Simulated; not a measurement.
# MnBa3, PBE: a self-consistent calculation at fixed positions

Program: an electronic-structure code (development build), plane waves with its own PAW datasets. The cell is a known structure type with other elements put in, at an estimated volume. It was generated, and needn't be a real material.

## Input

Lengths are in Å, energies in eV and positions fractional. Keys for the starting density, mixing and convergence are left out.

```yaml
crystal:
  lattice:
    - [5.071054, 0.0, 0.0]
    - [0.0, 5.071054, 0.0]
    - [0.0, 0.0, 5.071054]
  atoms:
    - { symbol: Mn, position: [0.0, 0.0, 0.0] }
    - { symbol: Ba, position: [0.0, 0.5, 0.5] }
    - { symbol: Ba, position: [0.5, 0.0, 0.5] }
    - { symbol: Ba, position: [0.5, 0.5, 0.0] }
kpoints:
  mp_grid: { grid: [4, 4, 4], shift: [0.5, 0.5, 0.5] }
magnetization:
  spin_polarized: false
scf:
  occupations: { method: gaussian, width: 0.0983 }
  lower_state_search: "off"
hamiltonian:
  pseudopotentials: { kind: paw }
  xc: pbe
basis:
  ecutwfc: 420
```

## Result

- Free energy: -21743.1294 eV per cell, -5435.7824 eV per atom (its zero depends on the PAW datasets)
- Energy extrapolated to zero smearing: -21743.0910 eV per cell
- Valence electrons: 45
- k-points at the start of the run: 4
- Spin: not polarised

Electrons near each atom are the smooth valence density's integral over a sphere (radii in Å: Mn 1.40, Ba 1.40). The spheres may overlap, only waves up to 11 Å⁻¹ are summed, and the values aren't ionic charges.

| Atom | Electrons |
|---|---|
| Mn 1 | 14.03 |
| Ba 2 | 7.49 |
| Ba 3 | 7.49 |
| Ba 4 | 7.49 |

Long-wave Fourier components of the smooth valence density, as its integral over the cell times exp(-iG·r), in electrons:

| h k l | d, Å | Re | Im |
|---|---|---|---|
| 0 0 1 | 5.071 | 6.56 | 0.00 |
| 0 1 0 | 5.071 | 6.56 | 0.00 |
| 1 0 0 | 5.071 | 6.56 | 0.00 |
| 0 1 1 | 3.586 | 6.98 | 0.00 |
| 0 1 -1 | 3.586 | 6.98 | 0.00 |
| 1 0 1 | 3.586 | 6.98 | 0.00 |
| 1 0 -1 | 3.586 | 6.98 | 0.00 |
| 1 1 0 | 3.586 | 6.98 | 0.00 |
| 1 -1 0 | 3.586 | 6.98 | 0.00 |
| 1 1 1 | 2.928 | 19.8 | 0.00 |
| 1 1 -1 | 2.928 | 19.8 | 0.00 |
| 1 -1 1 | 2.928 | 19.8 | 0.00 |
| 1 -1 -1 | 2.928 | 19.8 | 0.00 |
| 0 0 2 | 2.535 | 16.2 | 0.00 |

This state isn't known to be the ground state.
